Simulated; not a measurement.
# Re2Pb2Cl2O8, PBE: a self-consistent calculation at fixed positions

Program: an electronic-structure code (development build), plane waves with its own PAW datasets. The cell is strained, with displaced atoms. It was generated, and needn't be a real material.

## Input

Lengths are in Å, energies in eV and positions fractional. Keys for the starting density, mixing and convergence are left out.

```yaml
crystal:
  lattice:
    - [5.948433, 0.011435, -0.047982]
    - [0.019003, 9.676625, -0.03461]
    - [-0.037723, -0.016374, 4.621466]
  atoms:
    - { symbol: Re, position: [0.001573, 0.131628, 0.251083] }
    - { symbol: Re, position: [0.498469, 0.86825, 0.747021] }
    - { symbol: Pb, position: [0.496436, 0.324797, 0.715416] }
    - { symbol: Pb, position: [0.000306, 0.675307, 0.215605] }
    - { symbol: Cl, position: [0.496974, 0.537244, 0.156282] }
    - { symbol: Cl, position: [0.994669, 0.464525, 0.659355] }
    - { symbol: O, position: [0.992406, 0.954761, 0.137965] }
    - { symbol: O, position: [0.502656, 0.039871, 0.645327] }
    - { symbol: O, position: [0.250791, 0.225802, 0.135999] }
    - { symbol: O, position: [0.249237, 0.777058, 0.638611] }
    - { symbol: O, position: [0.748382, 0.225855, 0.138468] }
    - { symbol: O, position: [0.759046, 0.778037, 0.63205] }
    - { symbol: O, position: [0.002348, 0.134458, 0.625799] }
    - { symbol: O, position: [0.496735, 0.864189, 0.115806] }
kpoints:
  mp_grid: { grid: [3, 2, 4], shift: [0.5, 0.5, 0.0] }
magnetization:
  spin_polarized: false
scf:
  occupations: { method: fermi_dirac }
  lower_state_search: "off"
hamiltonian:
  pseudopotentials: { kind: paw }
  xc: pbe
basis:
  ecutwfc: 420
```

## Result

- Free energy: -52248.6782 eV per cell, -3732.0484 eV per atom (its zero depends on the PAW datasets)
- Energy extrapolated to zero smearing: -52248.6782 eV per cell
- Valence electrons: 120
- k-points at the start of the run: 12
- Spin: not polarised

Electrons near each atom are the smooth valence density's integral over a sphere (radii in Å: Re 1.40, Pb 1.40, Cl 1.28, O 0.95). The spheres may overlap, only waves up to 11 Å⁻¹ are summed, and the values aren't ionic charges.

| Atom | Electrons |
|---|---|
| Re 1 | 14.95 |
| Re 2 | 15.24 |
| Pb 3 | 11.65 |
| Pb 4 | 11.65 |
| Cl 5 | 6.16 |
| Cl 6 | 6.16 |
| O 7 | 5.66 |
| O 8 | 5.73 |
| O 9 | 5.63 |
| O 10 | 5.67 |
| O 11 | 5.63 |
| O 12 | 5.61 |
| O 13 | 5.70 |
| O 14 | 5.75 |

Long-wave Fourier components of the smooth valence density, as its integral over the cell times exp(-iG·r), in electrons:

| h k l | d, Å | Re | Im |
|---|---|---|---|
| 0 1 0 | 9.676 | 17.1 | 0.28 |
| 1 0 0 | 5.948 | 0.28 | -0.25 |
| 1 1 0 | 5.076 | -0.14 | -5.17 |
| 1 -1 0 | 5.059 | 0.18 | 5.45 |
| 0 2 0 | 4.838 | -16.9 | 0.65 |
| 0 0 1 | 4.621 | 0.12 | 0.38 |
| 0 1 -1 | 4.181 | 4.63 | -1.69 |
| 0 1 1 | 4.158 | -4.89 | -0.81 |
| 1 2 0 | 3.760 | -0.34 | -33.6 |
| 1 -2 0 | 3.746 | -0.18 | 34.6 |
| 1 0 -1 | 3.678 | -2.47 | 29.0 |
| 1 0 1 | 3.621 | -1.91 | -29.1 |
| 1 1 -1 | 3.447 | 3.94 | 14.4 |
| 1 -1 -1 | 3.429 | 3.69 | 14.5 |

This state isn't known to be the ground state.
